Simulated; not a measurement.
# Pt2Mo, PBE with spin-orbit coupling: a self-consistent calculation at fixed positions

Program: an electronic-structure code (development build), plane waves with its own PAW datasets. The cell is strained, with displaced atoms. It was generated, and needn't be a real material.

## Input

Lengths are in Å, energies in eV and positions fractional. Keys for the starting density, mixing and convergence are left out.

```yaml
crystal:
  lattice:
    - [-0.001879, -0.000325, 4.010692]
    - [2.819846, 0.000735, -0.001319]
    - [1.411966, 4.236088, -2.006348]
  atoms:
    - { symbol: Pt, position: [0.348879, 0.644097, 0.697782] }
    - { symbol: Pt, position: [0.64582, 0.375177, 0.272941] }
    - { symbol: Mo, position: [0.011167, 0.937151, 0.006227] }
kpoints:
  mp_grid: { grid: [5, 7, 4], shift: [0.0, 0.5, 0.5] }
magnetization:
  noncollinear: true
  spin_orbit: true
scf:
  occupations: { method: fermi_dirac }
hamiltonian:
  pseudopotentials: { kind: paw_fr }
  xc: pbe
basis:
  ecutwfc: 420
```

## Result

- Free energy: -30072.7617 eV per cell, -10024.2539 eV per atom (its zero depends on the PAW datasets)
- Energy extrapolated to zero smearing: -30072.7297 eV per cell
- Valence electrons: 50
- k-points at the start of the run: 70
- Spin: spinor wavefunctions, with every site's spin moment under 0.01 μB

Electrons near each atom are the smooth valence density's integral over a sphere (radii in Å: Pt 1.40, Mo 1.40). The spheres may overlap, only waves up to 11 Å⁻¹ are summed, and the values aren't ionic charges.

| Atom | Electrons |
|---|---|
| Pt 1 | 17.14 |
| Pt 2 | 17.20 |
| Mo 3 | 12.72 |

Long-wave Fourier components of the smooth valence density, as its integral over the cell times exp(-iG·r), in electrons:

| h k l | d, Å | Re | Im |
|---|---|---|---|
| 0 0 1 | 4.236 | 3.73 | -0.98 |
| 1 0 -1 | 3.625 | -6.99 | 0.94 |
| 1 0 0 | 3.625 | -5.89 | -0.90 |
| 0 1 1 | 2.676 | -4.74 | 2.00 |
| 0 1 0 | 2.675 | -6.59 | 3.39 |
| 1 0 -2 | 2.309 | 19.5 | -2.32 |
| 1 0 1 | 2.309 | 20.0 | 0.99 |
| 1 -1 -1 | 2.308 | 20.8 | -2.48 |
| 1 1 0 | 2.306 | 20.9 | 1.04 |
| 0 0 2 | 2.118 | -7.48 | -2.69 |
| 1 -1 -2 | 2.027 | 0.74 | -1.30 |
| 1 -1 0 | 2.026 | 1.32 | -2.19 |
| 1 1 1 | 2.025 | 0.14 | 1.04 |
| 1 1 -1 | 2.025 | 2.26 | 1.83 |

This state isn't known to be the ground state.
